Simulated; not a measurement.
# Zr2Ti2As2, LDA with spin-orbit coupling: a self-consistent calculation at fixed positions

Program: an electronic-structure code (development build), plane waves with its own PAW datasets. The cell is strained, with displaced atoms. It was generated, and needn't be a real material.

## Input

Lengths are in Å, energies in eV and positions fractional. Keys for the starting density, mixing and convergence are left out.

```yaml
crystal:
  lattice:
    - [0.015029, 3.724722, 0.004646]
    - [3.689923, 0.015029, 0.02402]
    - [1.805605, 1.860809, -7.279657]
  atoms:
    - { symbol: Zr, position: [0.383981, 0.29447, 0.355709] }
    - { symbol: Zr, position: [0.608925, 0.71523, 0.642748] }
    - { symbol: Ti, position: [0.440365, 0.999448, 0.01902], spin: 1, spin_axis: [0.23366, 0.2408, -0.94203] }
    - { symbol: Ti, position: [0.954225, 0.462065, 0.012525], spin: 1, spin_axis: [0.23366, 0.2408, -0.94203] }
    - { symbol: As, position: [0.096439, 0.175826, 0.767014] }
    - { symbol: As, position: [0.913331, 0.978611, 0.278806] }
kpoints:
  mp_grid: { grid: [5, 5, 3], shift: [0.0, 0.5, 0.0] }
magnetization:
  noncollinear: true
  spin_orbit: true
scf:
  occupations: { method: fermi_dirac, width: 0.0199 }
hamiltonian:
  pseudopotentials: { kind: paw_fr }
  xc: lda
basis:
  ecutwfc: 420
```

## Result

- Free energy: -22608.3867 eV per cell, -3768.0644 eV per atom (its zero depends on the PAW datasets)
- Energy extrapolated to zero smearing: -22608.3843 eV per cell
- Valence electrons: 78
- k-points at the start of the run: 75
- Spin: spinor wavefunctions, with every site's spin moment under 0.01 μB

Electrons near each atom are the smooth valence density's integral over a sphere (radii in Å: Zr 1.40, Ti 1.40, As 1.40). The spheres may overlap, only waves up to 11 Å⁻¹ are summed, and the values aren't ionic charges.

| Atom | Electrons |
|---|---|
| Zr 1 | 10.50 |
| Zr 2 | 10.18 |
| Ti 3 | 11.37 |
| Ti 4 | 11.50 |
| As 5 | 14.61 |
| As 6 | 14.93 |

Long-wave Fourier components of the smooth valence density, as its integral over the cell times exp(-iG·r), in electrons:

| h k l | d, Å | Re | Im |
|---|---|---|---|
| 0 0 1 | 7.293 | 7.70 | -2.09 |
| 0 0 2 | 3.647 | -8.32 | 3.06 |
| 1 0 0 | 3.611 | 8.02 | -1.60 |
| 1 0 1 | 3.607 | 10.9 | -2.39 |
| 0 1 0 | 3.588 | 12.8 | -10.5 |
| 0 1 1 | 3.566 | 1.13 | -9.37 |
| 1 0 -1 | 2.960 | 0.40 | -2.00 |
| 0 1 -1 | 2.958 | -0.55 | 2.33 |
| 1 0 2 | 2.953 | -7.27 | 5.71 |
| 0 1 2 | 2.921 | -0.88 | 9.38 |
| 1 1 1 | 2.632 | 11.0 | -15.0 |
| 1 -1 0 | 2.611 | 12.0 | 5.78 |
| 1 1 0 | 2.484 | -9.45 | -8.56 |
| 1 1 2 | 2.467 | -24.1 | 2.28 |

This state isn't known to be the ground state.
